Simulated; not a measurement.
# TlBi, PBE: a self-consistent calculation at fixed positions

Program: an electronic-structure code (development build), plane waves with its own PAW datasets. The cell is a known structure type with other elements put in, at an estimated volume. It was generated, and needn't be a real material.

## Input

Lengths are in Å, energies in eV and positions fractional. Keys for the starting density, mixing and convergence are left out.

```yaml
crystal:
  lattice:
    - [0.0, 3.209795, 3.209795]
    - [3.209795, 0.0, 3.209795]
    - [3.209795, 3.209795, 0.0]
  atoms:
    - { symbol: Tl, position: [0.0, 0.0, 0.0] }
    - { symbol: Bi, position: [0.5, 0.5, 0.5] }
kpoints:
  mp_grid: { grid: [5, 5, 5], shift: [0.0, 0.0, 0.0] }
magnetization:
  spin_polarized: false
scf:
  occupations: { method: fermi_dirac, width: 0.0828 }
  lower_state_search: "off"
hamiltonian:
  pseudopotentials: { kind: paw }
  xc: pbe
basis:
  ecutwfc: 420
```

## Result

- Free energy: -23840.3175 eV per cell, -11920.1587 eV per atom (its zero depends on the PAW datasets)
- Energy extrapolated to zero smearing: -23840.3048 eV per cell
- Valence electrons: 28
- k-points at the start of the run: 10
- Spin: not polarised

Electrons near each atom are the smooth valence density's integral over a sphere (radii in Å: Tl 1.40, Bi 1.40). The spheres may overlap, only waves up to 11 Å⁻¹ are summed, and the values aren't ionic charges.

| Atom | Electrons |
|---|---|
| Tl 1 | 11.27 |
| Bi 2 | 12.77 |

Long-wave Fourier components of the smooth valence density, as its integral over the cell times exp(-iG·r), in electrons:

| h k l | d, Å | Re | Im |
|---|---|---|---|
| 0 1 0 | 3.706 | -1.19 | 0.00 |
| 1 0 0 | 3.706 | -1.19 | 0.00 |
| 0 0 1 | 3.706 | -1.19 | 0.00 |
| 1 1 1 | 3.706 | -1.19 | 0.00 |
| 0 1 1 | 3.210 | 15.8 | 0.00 |
| 1 0 1 | 3.210 | 15.8 | 0.00 |
| 1 1 0 | 3.210 | 15.8 | 0.00 |
| 0 1 -1 | 2.270 | 10.2 | 0.00 |
| 1 0 -1 | 2.270 | 10.2 | 0.00 |
| 1 -1 0 | 2.270 | 10.2 | 0.00 |
| 1 1 2 | 2.270 | 10.2 | 0.00 |
| 1 2 1 | 2.270 | 10.2 | 0.00 |
| 2 1 1 | 2.270 | 10.2 | 0.00 |
| 0 2 1 | 1.936 | -0.54 | 0.00 |

This state isn't known to be the ground state.
